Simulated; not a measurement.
# K2H2F4, a composed functional: a self-consistent calculation at fixed positions

Program: an electronic-structure code (development build), plane waves with its own PAW datasets. The cell matches entry 1009029 of the Crystallography Open Database, at 0.992 times its volume per atom.

## Input

Lengths are in Å, energies in eV and positions fractional. Keys for the starting density, mixing and convergence are left out.

```yaml
crystal:
  lattice:
    - [-2.827036, 2.827036, 3.395435]
    - [2.827036, -2.827036, 3.395435]
    - [2.827036, 2.827036, -3.395435]
  atoms:
    - { symbol: K, position: [0.25, 0.25, 0.0] }
    - { symbol: K, position: [0.75, 0.75, 0.0] }
    - { symbol: H, position: [0.5, 0.0, 0.5] }
    - { symbol: H, position: [0.0, 0.5, 0.5] }
    - { symbol: F, position: [0.6408, 0.1408, 0.7816] }
    - { symbol: F, position: [0.1408, 0.3592, 0.5] }
    - { symbol: F, position: [0.3592, 0.8592, 0.2184] }
    - { symbol: F, position: [0.8592, 0.6408, 0.5] }
kpoints:
  mp_grid: { grid: [4, 4, 5], shift: [0.5, 0.5, 0.0] }
magnetization:
  spin_polarized: false
scf:
  occupations: { method: gaussian, width: 0.1728 }
  lower_state_search: "off"
hamiltonian:
  pseudopotentials: { kind: paw }
  xc: { exchange: { slater: 0.24, b88: 0.76 }, correlation: vwn5 }
basis:
  ecutwfc: 420
```

## Result

- Free energy: -6386.2746 eV per cell, -798.2843 eV per atom (its zero depends on the PAW datasets)
- Energy extrapolated to zero smearing: -6386.2746 eV per cell
- Valence electrons: 48
- k-points at the start of the run: 26
- Spin: not polarised

Electrons near each atom are the smooth valence density's integral over a sphere (radii in Å: K 1.40, H 0.66, F 0.96). The spheres may overlap, only waves up to 11 Å⁻¹ are summed, and the values aren't ionic charges.

| Atom | Electrons |
|---|---|
| K 1 | 7.85 |
| K 2 | 7.85 |
| H 3 | 0.96 |
| H 4 | 0.96 |
| F 5 | 6.79 |
| F 6 | 6.79 |
| F 7 | 6.79 |
| F 8 | 6.79 |

Long-wave Fourier components of the smooth valence density, as its integral over the cell times exp(-iG·r), in electrons:

| h k l | d, Å | Re | Im |
|---|---|---|---|
| 1 -1 0 | 3.998 | 1.35 | 0.00 |
| 0 0 1 | 3.998 | 1.35 | 0.00 |
| 1 1 -1 | 3.395 | 13.4 | 0.00 |
| 1 -1 -1 | 2.827 | 6.22 | 0.00 |
| 1 -1 1 | 2.827 | 6.22 | 0.00 |
| 0 2 -1 | 2.588 | -17.6 | 0.00 |
| 1 1 0 | 2.588 | -17.6 | 0.00 |
| 1 1 -2 | 2.588 | -17.6 | 0.00 |
| 2 0 -1 | 2.588 | -17.6 | 0.00 |
| 0 1 1 | 2.370 | 14.4 | 0.00 |
| 0 1 -2 | 2.370 | -14.4 | 0.00 |
| 1 0 -2 | 2.370 | 14.4 | 0.00 |
| 1 -2 0 | 2.370 | -14.4 | 0.00 |
| 1 -2 1 | 2.370 | 14.4 | 0.00 |

This state isn't known to be the ground state.
